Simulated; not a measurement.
# B6Si, PBE: a self-consistent calculation at fixed positions

Program: an electronic-structure code (development build), plane waves with its own PAW datasets. The cell is strained, with displaced atoms. It was generated, and needn't be a real material.

## Input

Lengths are in Å, energies in eV and positions fractional. Keys for the starting density, mixing and convergence are left out.

```yaml
crystal:
  lattice:
    - [4.030954, -0.048779, 0.021641]
    - [-0.048779, 4.220903, -0.101377]
    - [0.021641, -0.101377, 4.086219]
  atoms:
    - { symbol: B, position: [0.261949, 0.496732, 0.490157] }
    - { symbol: B, position: [0.496272, 0.231747, 0.53424] }
    - { symbol: B, position: [0.79258, 0.48628, 0.496337] }
    - { symbol: B, position: [0.495936, 0.798256, 0.503231] }
    - { symbol: B, position: [0.498883, 0.503558, 0.206606] }
    - { symbol: B, position: [0.516504, 0.494733, 0.792241] }
    - { symbol: Si, position: [0.985806, 0.99452, 0.008701] }
kpoints:
  mp_grid: { grid: [5, 4, 5], shift: [0.5, 0.0, 0.0] }
magnetization:
  spin_polarized: false
scf:
  occupations: { method: fermi_dirac }
  lower_state_search: "off"
hamiltonian:
  pseudopotentials: { kind: paw }
  xc: pbe
basis:
  ecutwfc: 420
```

## Result

- Free energy: -1565.4437 eV per cell, -223.6348 eV per atom (its zero depends on the PAW datasets)
- Energy extrapolated to zero smearing: -1565.4302 eV per cell
- Valence electrons: 22
- k-points at the start of the run: 51
- Spin: not polarised

Electrons near each atom are the smooth valence density's integral over a sphere (radii in Å: B 1.15, Si 1.40). The spheres may overlap, only waves up to 11 Å⁻¹ are summed, and the values aren't ionic charges.

| Atom | Electrons |
|---|---|
| B 1 | 4.23 |
| B 2 | 4.01 |
| B 3 | 3.63 |
| B 4 | 3.52 |
| B 5 | 3.82 |
| B 6 | 3.97 |
| Si 7 | 2.45 |

Long-wave Fourier components of the smooth valence density, as its integral over the cell times exp(-iG·r), in electrons:

| h k l | d, Å | Re | Im |
|---|---|---|---|
| 0 1 0 | 4.216 | -5.64 | -0.29 |
| 0 0 1 | 4.082 | -5.23 | 0.22 |
| 1 0 0 | 4.030 | -5.87 | 0.14 |
| 0 1 -1 | 3.007 | 2.13 | 0.13 |
| 1 -1 0 | 2.948 | 2.77 | -0.09 |
| 1 0 1 | 2.882 | 2.30 | -0.12 |
| 1 1 0 | 2.880 | 2.82 | 0.14 |
| 0 1 1 | 2.864 | 2.54 | 0.35 |
| 1 0 -1 | 2.854 | 2.61 | 0.65 |
| 1 -1 1 | 2.438 | 1.98 | -0.09 |
| 1 1 -1 | 2.383 | 1.36 | -0.10 |
| 1 -1 -1 | 2.345 | 0.89 | -0.02 |
| 1 1 1 | 2.325 | 1.02 | -0.16 |
| 0 2 0 | 2.108 | 1.66 | 0.45 |

This state isn't known to be the ground state.
